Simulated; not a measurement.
# Fe4Se8, r2SCAN: a self-consistent calculation at fixed positions

Program: an electronic-structure code (development build), plane waves with its own PAW datasets. The cell is a crystal's, with a point defect. It was generated, and needn't be a real material.

## Input

Lengths are in Å, energies in eV and positions fractional. Keys for the starting density, mixing and convergence are left out.

```yaml
crystal:
  lattice:
    - [4.949887, 0.019565, -0.078891]
    - [-0.035324, 5.853451, 3.568085]
    - [-0.082461, -5.763473, 3.422892]
  atoms:
    - { symbol: Fe, position: [0.976082, 0.001563, 0.9995] }
    - { symbol: Fe, position: [0.999256, 0.477407, 0.462427] }
    - { symbol: Fe, position: [0.492241, 0.512443, 0.015109] }
    - { symbol: Se, position: [0.506061, 0.025479, 0.502472] }
    - { symbol: Se, position: [0.233067, 0.678362, 0.301029] }
    - { symbol: Se, position: [0.207171, 0.190822, 0.809021] }
    - { symbol: Se, position: [0.773444, 0.801477, 0.189347] }
    - { symbol: Se, position: [0.786668, 0.317329, 0.711196] }
    - { symbol: Se, position: [0.712867, 0.310627, 0.190073] }
    - { symbol: Se, position: [0.692977, 0.831213, 0.686203] }
    - { symbol: Fe, position: [0.288252, 0.189956, 0.314204] }
    - { symbol: Se, position: [0.295556, 0.682402, 0.815104] }
kpoints:
  mp_grid: { grid: [4, 3, 3], shift: [0.5, 0.0, 0.5] }
magnetization:
  spin_polarized: false
scf:
  occupations: { method: fermi_dirac, width: 0.0388 }
  lower_state_search: "off"
hamiltonian:
  pseudopotentials: { kind: paw }
  xc: r2scan
total_charge: -2
basis:
  ecutwfc: 500
```

## Result

- Free energy: -61734.3185 eV per cell, -5144.5265 eV per atom (its zero depends on the PAW datasets)
- Energy extrapolated to zero smearing: -61734.2913 eV per cell
- Valence electrons: 194
- k-points at the start of the run: 18
- Spin: not polarised

Electrons near each atom are the smooth valence density's integral over a sphere (radii in Å: Fe 1.40, Se 1.40). The spheres may overlap, only waves up to 11 Å⁻¹ are summed, and the values aren't ionic charges.

| Atom | Electrons |
|---|---|
| Fe 1 | 16.13 |
| Fe 2 | 16.21 |
| Fe 3 | 16.62 |
| Se 4 | 15.80 |
| Se 5 | 15.46 |
| Se 6 | 15.38 |
| Se 7 | 15.41 |
| Se 8 | 15.43 |
| Se 9 | 15.52 |
| Se 10 | 15.37 |
| Fe 11 | 15.82 |
| Se 12 | 15.23 |

Long-wave Fourier components of the smooth valence density, as its integral over the cell times exp(-iG·r), in electrons:

| h k l | d, Å | Re | Im |
|---|---|---|---|
| 0 1 0 | 6.056 | -1.57 | -4.57 |
| 0 0 1 | 5.920 | 2.90 | -4.66 |
| 0 1 -1 | 5.807 | -3.19 | -1.56 |
| 1 0 0 | 4.948 | -4.62 | 1.36 |
| 1 -1 0 | 3.877 | 0.29 | 9.68 |
| 1 0 -1 | 3.858 | 1.94 | 2.94 |
| 1 1 0 | 3.787 | -0.23 | -0.80 |
| 1 1 -1 | 3.782 | 37.4 | -2.47 |
| 1 -1 1 | 3.750 | 31.2 | 2.53 |
| 1 0 1 | 3.737 | -0.18 | 1.28 |
| 0 1 1 | 3.493 | -0.66 | 10.4 |
| 0 2 -1 | 3.424 | 3.12 | -2.16 |
| 0 1 -2 | 3.350 | -2.22 | 5.17 |
| 0 2 0 | 3.028 | -15.7 | -2.66 |

This state isn't known to be the ground state.
